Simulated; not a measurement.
# Na3I3BaSb2O6, a composed functional: a self-consistent calculation at fixed positions

Program: an electronic-structure code (development build), plane waves with its own PAW datasets. The cell is a stack of two films. It was generated, and needn't be a real material.

## Input

Lengths are in Å, energies in eV and positions fractional. Keys for the starting density, mixing and convergence are left out.

```yaml
crystal:
  lattice:
    - [4.990565, -0.038947, 0.004311]
    - [2.461552, 4.309384, 0.059274]
    - [0.014921, 0.228283, 16.816893]
  atoms:
    - { symbol: Na, position: [0.274925, 0.688066, 0.047254] }
    - { symbol: Na, position: [0.609156, 0.02257, 0.233814] }
    - { symbol: Na, position: [0.934542, 0.355135, 0.419107] }
    - { symbol: I, position: [0.932513, 0.364341, 0.136194] }
    - { symbol: I, position: [0.299354, 0.682656, 0.327282] }
    - { symbol: I, position: [0.622634, 0.000753, 0.512818] }
    - { symbol: Ba, position: [0.847094, 0.211533, 0.654994] }
    - { symbol: Sb, position: [0.196008, 0.540869, 0.844724] }
    - { symbol: Sb, position: [0.503338, 0.88463, 0.851264] }
    - { symbol: O, position: [0.214984, 0.848729, 0.777859] }
    - { symbol: O, position: [0.831427, 0.595708, 0.777192] }
    - { symbol: O, position: [0.481388, 0.190782, 0.777824] }
    - { symbol: O, position: [0.829056, 0.839842, 0.922053] }
    - { symbol: O, position: [0.437511, 0.59576, 0.914904] }
    - { symbol: O, position: [0.231943, 0.21313, 0.915446] }
kpoints:
  mp_grid: { grid: [4, 4, 1], shift: [0.5, 0.5, 0.5] }
magnetization:
  spin_polarized: false
scf:
  occupations: { method: fermi_dirac }
  lower_state_search: "off"
hamiltonian:
  pseudopotentials: { kind: paw }
  xc:
    exchange: { pbe: { weight: 1.0, kappa: 1.228, mu: 0.2237 } }
    correlation: { pbe: { weight: 1.0, beta: 0.0347 } }
basis:
  ecutwfc: 420
```

## Result

- Free energy: -49530.2502 eV per cell, -3302.0167 eV per atom (its zero depends on the PAW datasets)
- Energy extrapolated to zero smearing: -49530.2459 eV per cell
- Valence electrons: 154
- k-points at the start of the run: 8
- Spin: not polarised

Electrons near each atom are the smooth valence density's integral over a sphere (radii in Å: Na 1.40, I 1.40, Ba 1.40, Sb 1.40, O 0.95). The spheres may overlap, only waves up to 11 Å⁻¹ are summed, and the values aren't ionic charges.

| Atom | Electrons |
|---|---|
| Na 1 | 8.17 |
| Na 2 | 8.16 |
| Na 3 | 8.17 |
| I 4 | 15.15 |
| I 5 | 15.16 |
| I 6 | 15.20 |
| Ba 7 | 7.34 |
| Sb 8 | 14.39 |
| Sb 9 | 14.51 |
| O 10 | 5.83 |
| O 11 | 5.74 |
| O 12 | 5.83 |
| O 13 | 5.71 |
| O 14 | 5.92 |
| O 15 | 5.83 |

Long-wave Fourier components of the smooth valence density, as its integral over the cell times exp(-iG·r), in electrons:

| h k l | d, Å | Re | Im |
|---|---|---|---|
| 0 0 1 | 16.812 | 18.5 | 16.6 |
| 0 0 2 | 8.406 | -12.1 | 34.9 |
| 0 0 3 | 5.604 | -34.5 | 1.09 |
| 1 0 0 | 4.353 | -8.87 | -6.79 |
| 0 1 0 | 4.327 | -1.61 | 11.2 |
| 1 1 0 | 4.294 | -8.53 | 1.92 |
| 1 0 -1 | 4.226 | -0.18 | -10.3 |
| 0 1 1 | 4.218 | -21.6 | 18.2 |
| 0 0 4 | 4.203 | -14.4 | -15.6 |
| 1 0 1 | 4.202 | 6.79 | -28.2 |
| 1 1 1 | 4.176 | -11.0 | -16.6 |
| 0 1 -1 | 4.164 | -9.88 | 3.80 |
| 1 1 -1 | 4.146 | 6.89 | 7.41 |
| 0 1 2 | 3.890 | -21.1 | -8.53 |

This state isn't known to be the ground state.
